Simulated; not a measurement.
# Ge2Cu4Se8Cd2, a composed functional: a self-consistent calculation at fixed positions

Program: an electronic-structure code (development build), plane waves with its own PAW datasets. The cell is a slab in vacuum. It was generated, and needn't be a real material.

## Input

Lengths are in Å, energies in eV and positions fractional. Keys for the starting density, mixing and convergence are left out.

```yaml
crystal:
  lattice:
    - [6.617054, 0.0, 0.0]
    - [2.295176, -5.127519, 0.0]
    - [0.0, 0.0, 26.29690267]
  atoms:
    - { symbol: Ge, position: [0.927972, 0.554087, 0.33950983] }
    - { symbol: Ge, position: [0.500636, 0.776415, 0.53271468] }
    - { symbol: Cu, position: [0.324177, 0.830804, 0.38761356], spin: 1.0 }
    - { symbol: Cu, position: [0.901355, 0.057309, 0.57878872], spin: 1.0 }
    - { symbol: Cu, position: [0.107721, 0.467309, 0.488298], spin: 1.0 }
    - { symbol: Cu, position: [0.660601, 0.697106, 0.67676802], spin: 1.0 }
    - { symbol: Se, position: [0.381637, 0.599096, 0.46543356] }
    - { symbol: Se, position: [0.951996, 0.806276, 0.65771335] }
    - { symbol: Se, position: [0.040105, 0.259947, 0.40424232] }
    - { symbol: Se, position: [0.614354, 0.497186, 0.60209798] }
    - { symbol: Se, position: [0.613383, 0.931891, 0.36164033] }
    - { symbol: Se, position: [0.200708, 0.140329, 0.55105352] }
    - { symbol: Se, position: [0.225639, 0.625228, 0.32323198] }
    - { symbol: Se, position: [0.804141, 0.830718, 0.51468145] }
    - { symbol: Cd, position: [0.709052, 0.170852, 0.43795372] }
    - { symbol: Cd, position: [0.281776, 0.374707, 0.62745176] }
kpoints:
  mp_grid: { grid: [3, 4, 1], shift: [0.0, 0.5, 0.0] }
magnetization:
  spin_polarized: true
scf:
  occupations: { method: fermi_dirac }
hamiltonian:
  pseudopotentials: { kind: paw }
  xc: { exchange: { b88: 0.3, rpw86: 0.7 }, correlation: lda }
efield:
  axis: 3
  dipole_correction: true
basis:
  ecutwfc: 420
```

## Result

- Free energy: -96400.1518 eV per cell, -6025.0095 eV per atom (its zero depends on the PAW datasets)
- Energy extrapolated to zero smearing: -96400.0836 eV per cell
- Valence electrons: 272
- k-points at the start of the run: 6
- Spin: collinear, with every site's spin moment under 0.01 μB

Electrons near each atom are the smooth valence density's integral over a sphere (radii in Å: Ge 1.40, Cu 1.40, Se 1.40, Cd 1.40). The spheres may overlap, only waves up to 11 Å⁻¹ are summed, and the values aren't ionic charges.

| Atom | Electrons |
|---|---|
| Ge 1 | 13.18 |
| Ge 2 | 13.51 |
| Cu 3 | 18.79 |
| Cu 4 | 18.67 |
| Cu 5 | 18.74 |
| Cu 6 | 18.36 |
| Se 7 | 15.32 |
| Se 8 | 15.05 |
| Se 9 | 15.22 |
| Se 10 | 15.23 |
| Se 11 | 15.12 |
| Se 12 | 15.35 |
| Se 13 | 15.16 |
| Se 14 | 15.38 |
| Cd 15 | 18.80 |
| Cd 16 | 18.71 |

Long-wave Fourier components of the smooth valence density, as its integral over the cell times exp(-iG·r), in electrons:

| h k l | d, Å | Re | Im |
|---|---|---|---|
| 0 0 1 | 26.297 | -210 | 0.51 |
| 0 0 2 | 13.149 | 73.9 | -0.76 |
| 0 0 3 | 8.766 | 33.5 | 1.19 |
| 0 0 4 | 6.574 | -52.4 | -2.81 |
| 1 0 0 | 6.040 | 8.42 | -0.91 |
| 1 0 1 | 5.886 | -27.7 | 0.43 |
| 1 0 -1 | 5.886 | 15.2 | 5.27 |
| 1 0 2 | 5.488 | 21.9 | -7.26 |
| 1 0 -2 | 5.488 | -17.6 | -4.68 |
| 0 0 5 | 5.259 | 8.50 | 5.82 |
| 0 1 0 | 5.128 | -13.9 | 34.3 |
| 1 1 0 | 5.059 | -11.5 | 4.91 |
| 0 1 1 | 5.033 | 5.25 | -16.7 |
| 0 1 -1 | 5.033 | 4.67 | -12.3 |

This state isn't known to be the ground state.
